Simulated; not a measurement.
# O6WK2Mn, r2SCAN: a self-consistent calculation at fixed positions

Program: an electronic-structure code (development build), plane waves with its own PAW datasets. The cell is a known structure type with other elements put in, at an estimated volume. It was generated, and needn't be a real material.

## Input

Lengths are in Å, energies in eV and positions fractional. Keys for the starting density, mixing and convergence are left out.

```yaml
crystal:
  lattice:
    - [0.0, 4.03197711, 4.03197711]
    - [4.03197711, 0.0, 4.03197711]
    - [4.03197711, 4.03197711, 0.0]
  atoms:
    - { symbol: O, position: [0.77, 0.23, 0.23] }
    - { symbol: O, position: [0.23, 0.77, 0.23] }
    - { symbol: O, position: [0.23, 0.77, 0.77] }
    - { symbol: O, position: [0.77, 0.23, 0.77] }
    - { symbol: O, position: [0.23, 0.23, 0.77] }
    - { symbol: O, position: [0.77, 0.77, 0.23] }
    - { symbol: W, position: [0.0, 0.0, 0.0] }
    - { symbol: K, position: [0.25, 0.25, 0.25] }
    - { symbol: K, position: [0.75, 0.75, 0.75] }
    - { symbol: Mn, position: [0.5, 0.5, 0.5] }
kpoints:
  mp_grid: { grid: [4, 4, 4], shift: [0.0, 0.0, 0.0] }
magnetization:
  spin_polarized: false
scf:
  occupations: { method: gaussian, width: 0.1086 }
  lower_state_search: "off"
hamiltonian:
  pseudopotentials: { kind: paw }
  xc: r2scan
basis:
  ecutwfc: 500
```

## Result

- Free energy: -20798.9698 eV per cell, -2079.8970 eV per atom (its zero depends on the PAW datasets)
- Energy extrapolated to zero smearing: -20798.9419 eV per cell
- Valence electrons: 83
- k-points at the start of the run: 8
- Spin: not polarised

Electrons near each atom are the smooth valence density's integral over a sphere (radii in Å: O 0.95, W 1.40, K 1.40, Mn 1.40). The spheres may overlap, only waves up to 11 Å⁻¹ are summed, and the values aren't ionic charges.

| Atom | Electrons |
|---|---|
| O 1 | 5.73 |
| O 2 | 5.73 |
| O 3 | 5.73 |
| O 4 | 5.73 |
| O 5 | 5.73 |
| O 6 | 5.73 |
| W 7 | 14.16 |
| K 8 | 7.89 |
| K 9 | 7.89 |
| Mn 10 | 14.01 |

Long-wave Fourier components of the smooth valence density, as its integral over the cell times exp(-iG·r), in electrons:

| h k l | d, Å | Re | Im |
|---|---|---|---|
| 0 0 1 | 4.656 | 1.77 | 0.00 |
| 0 1 0 | 4.656 | 1.77 | 0.00 |
| 1 0 0 | 4.656 | 1.77 | 0.00 |
| 1 1 1 | 4.656 | 1.77 | 0.00 |
| 0 1 1 | 4.032 | 19.0 | 0.00 |
| 1 0 1 | 4.032 | 19.0 | 0.00 |
| 1 1 0 | 4.032 | 19.0 | 0.00 |
| 0 1 -1 | 2.851 | 18.0 | 0.00 |
| 1 0 -1 | 2.851 | 18.0 | 0.00 |
| 1 1 2 | 2.851 | 18.0 | 0.00 |
| 1 2 1 | 2.851 | 18.0 | 0.00 |
| 1 -1 0 | 2.851 | 18.0 | 0.00 |
| 2 1 1 | 2.851 | 18.0 | 0.00 |
| 0 1 2 | 2.431 | -4.30 | 0.00 |

This state isn't known to be the ground state.
